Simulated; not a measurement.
# Rh4Tb2, PBE: a self-consistent calculation at fixed positions

Program: an electronic-structure code (development build), plane waves with its own PAW datasets. The cell is a known structure type with other elements put in, at an estimated volume. It was generated, and needn't be a real material.

## Input

Lengths are in Å, energies in eV and positions fractional. Keys for the starting density, mixing and convergence are left out.

```yaml
crystal:
  lattice:
    - [0.0, 3.746216, 3.746216]
    - [3.746216, 0.0, 3.746216]
    - [3.746216, 3.746216, 0.0]
  atoms:
    - { symbol: Rh, position: [0.625, 0.625, 0.625] }
    - { symbol: Rh, position: [0.125, 0.625, 0.625] }
    - { symbol: Rh, position: [0.625, 0.625, 0.125] }
    - { symbol: Rh, position: [0.625, 0.125, 0.625] }
    - { symbol: Tb, position: [0.0, 0.0, 0.0] }
    - { symbol: Tb, position: [0.25, 0.25, 0.25] }
kpoints:
  mp_grid: { grid: [4, 4, 4], shift: [0.0, 0.0, 0.0] }
magnetization:
  spin_polarized: false
scf:
  occupations: { method: gaussian, width: 0.1281 }
  lower_state_search: "off"
hamiltonian:
  pseudopotentials: { kind: paw }
  xc: pbe
basis:
  ecutwfc: 420
```

## Result

- Free energy: -45492.1107 eV per cell, -7582.0184 eV per atom (its zero depends on the PAW datasets)
- Energy extrapolated to zero smearing: -45491.8132 eV per cell
- Valence electrons: 106
- k-points at the start of the run: 8
- Spin: not polarised

Electrons near each atom are the smooth valence density's integral over a sphere (radii in Å: Rh 1.40, Tb 1.40). The spheres may overlap, only waves up to 11 Å⁻¹ are summed, and the values aren't ionic charges.

| Atom | Electrons |
|---|---|
| Rh 1 | 16.41 |
| Rh 2 | 16.41 |
| Rh 3 | 16.41 |
| Rh 4 | 16.41 |
| Tb 5 | 16.98 |
| Tb 6 | 16.98 |

Long-wave Fourier components of the smooth valence density, as its integral over the cell times exp(-iG·r), in electrons:

| h k l | d, Å | Re | Im |
|---|---|---|---|
| 0 0 1 | 4.326 | -4.49 | 4.49 |
| 0 1 0 | 4.326 | -4.49 | 4.49 |
| 1 0 0 | 4.326 | -4.49 | 4.49 |
| 1 1 1 | 4.326 | -4.49 | -4.49 |
| 0 1 -1 | 2.649 | 20.8 | 0.00 |
| 1 0 -1 | 2.649 | 20.8 | 0.00 |
| 1 1 2 | 2.649 | 20.8 | 0.00 |
| 1 2 1 | 2.649 | 20.8 | 0.00 |
| 1 -1 0 | 2.649 | 20.8 | 0.00 |
| 2 1 1 | 2.649 | 20.8 | 0.00 |
| 0 1 2 | 2.259 | 20.2 | 20.2 |
| 0 2 1 | 2.259 | 20.2 | 20.2 |
| 1 0 2 | 2.259 | 20.2 | 20.2 |
| 1 1 -1 | 2.259 | 20.2 | -20.2 |

This state isn't known to be the ground state.
